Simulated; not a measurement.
# Cu2Si2Sm2, a composed functional: a self-consistent calculation at fixed positions

Program: an electronic-structure code (development build), plane waves with its own PAW datasets. The cell is strained, with displaced atoms. It was generated, and needn't be a real material.

## Input

Lengths are in Å, energies in eV and positions fractional. Keys for the starting density, mixing and convergence are left out.

```yaml
crystal:
  lattice:
    - [4.304886, -0.065722, 0.05769]
    - [-2.209359, 3.77039, -0.070252]
    - [0.105717, -0.087616, 7.844709]
  atoms:
    - { symbol: Cu, position: [0.342836, 0.722979, 0.2383] }
    - { symbol: Cu, position: [0.673738, 0.343365, 0.751753] }
    - { symbol: Si, position: [0.336955, 0.618977, 0.730885] }
    - { symbol: Si, position: [0.632194, 0.287203, 0.273381] }
    - { symbol: Sm, position: [0.031631, 0.03814, 0.994326] }
    - { symbol: Sm, position: [0.959632, 0.014156, 0.494863] }
kpoints:
  mp_grid: { grid: [5, 5, 3], shift: [0.5, 0.5, 0.0] }
magnetization:
  spin_polarized: false
scf:
  occupations: { method: fermi_dirac }
  lower_state_search: standard
hamiltonian:
  pseudopotentials: { kind: paw }
  xc: { exchange: r2scan, correlation: pbesol }
basis:
  ecutwfc: 500
```

## Result

- Free energy: -31085.6379 eV per cell, -5180.9396 eV per atom (its zero depends on the PAW datasets)
- Energy extrapolated to zero smearing: -31085.4614 eV per cell
- Valence electrons: 78
- k-points at the start of the run: 38
- Spin: not polarised

Electrons near each atom are the smooth valence density's integral over a sphere (radii in Å: Cu 1.40, Si 1.40, Sm 1.40). The spheres may overlap, only waves up to 11 Å⁻¹ are summed, and the values aren't ionic charges.

| Atom | Electrons |
|---|---|
| Cu 1 | 18.70 |
| Cu 2 | 18.63 |
| Si 3 | 3.42 |
| Si 4 | 3.54 |
| Sm 5 | 13.66 |
| Sm 6 | 13.70 |

Long-wave Fourier components of the smooth valence density, as the integral over the cell of the density times exp(-iG·r), in electrons:

| h k l | d, Å | Re | Im |
|---|---|---|---|
| 0 0 1 | 7.841 | 0.60 | 0.11 |
| 0 0 2 | 3.921 | -14.5 | -0.43 |
| 1 -1 0 | 3.778 | -0.46 | 1.23 |
| 0 1 0 | 3.736 | 7.20 | -1.56 |
| 1 0 0 | 3.681 | 1.83 | 1.18 |
| 1 -1 1 | 3.450 | 21.1 | 2.17 |
| 0 1 -1 | 3.401 | -25.8 | 6.39 |
| 1 -1 -1 | 3.359 | -21.4 | -6.56 |
| 1 0 1 | 3.347 | -24.1 | -3.45 |
| 0 1 1 | 3.344 | 25.0 | -7.02 |
| 1 0 -1 | 3.317 | 23.4 | -6.66 |
| 1 -1 2 | 2.768 | 34.8 | 7.93 |
| 0 1 -2 | 2.734 | 23.4 | -5.60 |
| 1 0 2 | 2.700 | 27.6 | 1.61 |

This state isn't known to be the ground state. Spin polarisation was switched off, and a magnetic state may lie much lower.
